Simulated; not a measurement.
# Pd4Se4As4, r2SCAN: a self-consistent calculation at fixed positions

Program: an electronic-structure code (development build), plane waves with its own PAW datasets. The cell is a crystal's, with a point defect. It was generated, and needn't be a real material.

## Input

Lengths are in Å, energies in eV and positions fractional. Keys for the starting density, mixing and convergence are left out.

```yaml
crystal:
  lattice:
    - [6.186955, -0.021097, -0.060291]
    - [-0.021097, 6.118, 0.15893]
    - [-0.060291, 0.15893, 6.256668]
  atoms:
    - { symbol: Pd, position: [0.975026, 0.980483, 0.993243] }
    - { symbol: Pd, position: [0.510308, 0.974996, 0.517181] }
    - { symbol: Se, position: [0.494139, 0.491745, 0.992492] }
    - { symbol: Pd, position: [0.005143, 0.48442, 0.475332] }
    - { symbol: As, position: [0.614071, 0.613791, 0.644694] }
    - { symbol: As, position: [0.899407, 0.394998, 0.125393] }
    - { symbol: As, position: [0.118504, 0.885735, 0.394036] }
    - { symbol: As, position: [0.367993, 0.106184, 0.898207] }
    - { symbol: Se, position: [0.405039, 0.380786, 0.388288] }
    - { symbol: Pd, position: [0.092308, 0.605285, 0.902376] }
    - { symbol: Se, position: [0.896365, 0.106651, 0.583137] }
    - { symbol: Se, position: [0.589865, 0.900551, 0.119304] }
kpoints:
  mp_grid: { grid: [3, 3, 3], shift: [0.0, 0.5, 0.0] }
magnetization:
  spin_polarized: false
scf:
  occupations: { method: gaussian, width: 0.1221 }
  lower_state_search: "off"
hamiltonian:
  pseudopotentials: { kind: paw }
  xc: r2scan
basis:
  ecutwfc: 500
```

## Result

- Free energy: -69314.1666 eV per cell, -5776.1806 eV per atom (its zero depends on the PAW datasets)
- Energy extrapolated to zero smearing: -69314.1423 eV per cell
- Valence electrons: 196
- k-points at the start of the run: 14
- Spin: not polarised

Electrons near each atom are the smooth valence density's integral over a sphere (radii in Å: Pd 1.40, Se 1.40, As 1.40). The spheres may overlap, only waves up to 11 Å⁻¹ are summed, and the values aren't ionic charges.

| Atom | Electrons |
|---|---|
| Pd 1 | 17.33 |
| Pd 2 | 17.41 |
| Se 3 | 15.14 |
| Pd 4 | 17.42 |
| As 5 | 14.08 |
| As 6 | 14.24 |
| As 7 | 14.06 |
| As 8 | 14.07 |
| Se 9 | 15.02 |
| Pd 10 | 17.45 |
| Se 11 | 15.18 |
| Se 12 | 15.17 |

Long-wave Fourier components of the smooth valence density, as the integral over the cell of the density times exp(-iG·r), in electrons:

| h k l | d, Å | Re | Im |
|---|---|---|---|
| 0 0 1 | 6.250 | 0.20 | -1.27 |
| 1 0 0 | 6.186 | 4.04 | -0.22 |
| 0 1 0 | 6.112 | 1.14 | 2.85 |
| 0 1 1 | 4.486 | -6.71 | 5.47 |
| 1 0 -1 | 4.439 | 2.05 | -0.21 |
| 1 -1 0 | 4.361 | -3.79 | 3.16 |
| 1 0 1 | 4.355 | 0.88 | -3.51 |
| 1 1 0 | 4.335 | -5.25 | 2.36 |
| 0 1 -1 | 4.262 | 1.73 | 3.64 |
| 1 -1 -1 | 3.663 | 7.78 | -12.2 |
| 1 1 1 | 3.601 | 7.09 | 7.28 |
| 1 1 -1 | 3.524 | 3.26 | 4.06 |
| 1 -1 1 | 3.495 | 9.84 | 0.84 |
| 0 0 2 | 3.125 | 61.4 | 4.31 |

This state isn't known to be the ground state.
